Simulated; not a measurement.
# Tb2P2O8, PBE: a self-consistent calculation at fixed positions

Program: an electronic-structure code (development build), plane waves with its own PAW datasets. The cell is strained, with displaced atoms. It was generated, and needn't be a real material.

## Input

Lengths are in Å, energies in eV and positions fractional. Keys for the starting density, mixing and convergence are left out.

```yaml
crystal:
  lattice:
    - [-3.453431, 3.672365, 3.094118]
    - [3.436778, -3.637877, 3.035633]
    - [3.310735, 3.495181, -3.054677]
  atoms:
    - { symbol: Tb, position: [0.878976, 0.130584, 0.752083] }
    - { symbol: Tb, position: [0.126616, 0.87385, 0.24425] }
    - { symbol: P, position: [0.623368, 0.375273, 0.243994] }
    - { symbol: P, position: [0.373788, 0.627877, 0.746229] }
    - { symbol: O, position: [0.29444, 0.21344, 0.06778] }
    - { symbol: O, position: [0.216045, 0.637084, 0.926358] }
    - { symbol: O, position: [0.649136, 0.219978, 0.425311] }
    - { symbol: O, position: [0.213248, 0.29236, 0.574308] }
    - { symbol: O, position: [0.70064, 0.779427, 0.92191] }
    - { symbol: O, position: [0.774467, 0.70962, 0.421052] }
    - { symbol: O, position: [0.363834, 0.778184, 0.573862] }
    - { symbol: O, position: [0.783509, 0.358978, 0.076624] }
kpoints:
  mp_grid: { grid: [4, 4, 4], shift: [0.5, 0.0, 0.5] }
magnetization:
  spin_polarized: false
scf:
  occupations: { method: fermi_dirac }
  lower_state_search: "off"
hamiltonian:
  pseudopotentials: { kind: paw }
  xc: pbe
basis:
  ecutwfc: 420
```

## Result

- Free energy: -25941.7253 eV per cell, -2161.8104 eV per atom (its zero depends on the PAW datasets)
- Energy extrapolated to zero smearing: -25940.8729 eV per cell
- Valence electrons: 96
- k-points at the start of the run: 32
- Spin: not polarised

Electrons near each atom are the smooth valence density's integral over a sphere (radii in Å: Tb 1.40, P 1.39, O 0.95). The spheres may overlap, only waves up to 11 Å⁻¹ are summed, and the values aren't ionic charges.

| Atom | Electrons |
|---|---|
| Tb 1 | 16.84 |
| Tb 2 | 16.81 |
| P 3 | 9.51 |
| P 4 | 9.73 |
| O 5 | 5.86 |
| O 6 | 5.93 |
| O 7 | 5.83 |
| O 8 | 5.94 |
| O 9 | 5.86 |
| O 10 | 5.92 |
| O 11 | 5.91 |
| O 12 | 5.96 |

Long-wave Fourier components of the smooth valence density, as its integral over the cell times exp(-iG·r), in electrons:

| h k l | d, Å | Re | Im |
|---|---|---|---|
| 1 -1 0 | 5.013 | -0.33 | 0.95 |
| 0 0 1 | 4.812 | 0.85 | 0.07 |
| 1 0 0 | 4.682 | 11.4 | -0.07 |
| 0 1 -1 | 4.632 | -11.8 | 0.33 |
| 1 0 -1 | 4.548 | 11.5 | -0.84 |
| 0 1 0 | 4.524 | 10.8 | -0.25 |
| 1 -1 1 | 3.581 | -38.6 | -0.90 |
| 1 -1 -1 | 3.372 | 36.8 | -1.45 |
| 1 1 -1 | 3.065 | -0.39 | 0.62 |
| 2 -1 0 | 2.864 | -4.64 | 0.04 |
| 1 -2 1 | 2.835 | -4.11 | 0.05 |
| 1 0 1 | 2.782 | -3.39 | -0.32 |
| 2 -1 -1 | 2.777 | 2.93 | -0.47 |
| 0 1 -2 | 2.766 | -4.60 | -0.02 |

This state isn't known to be the ground state.
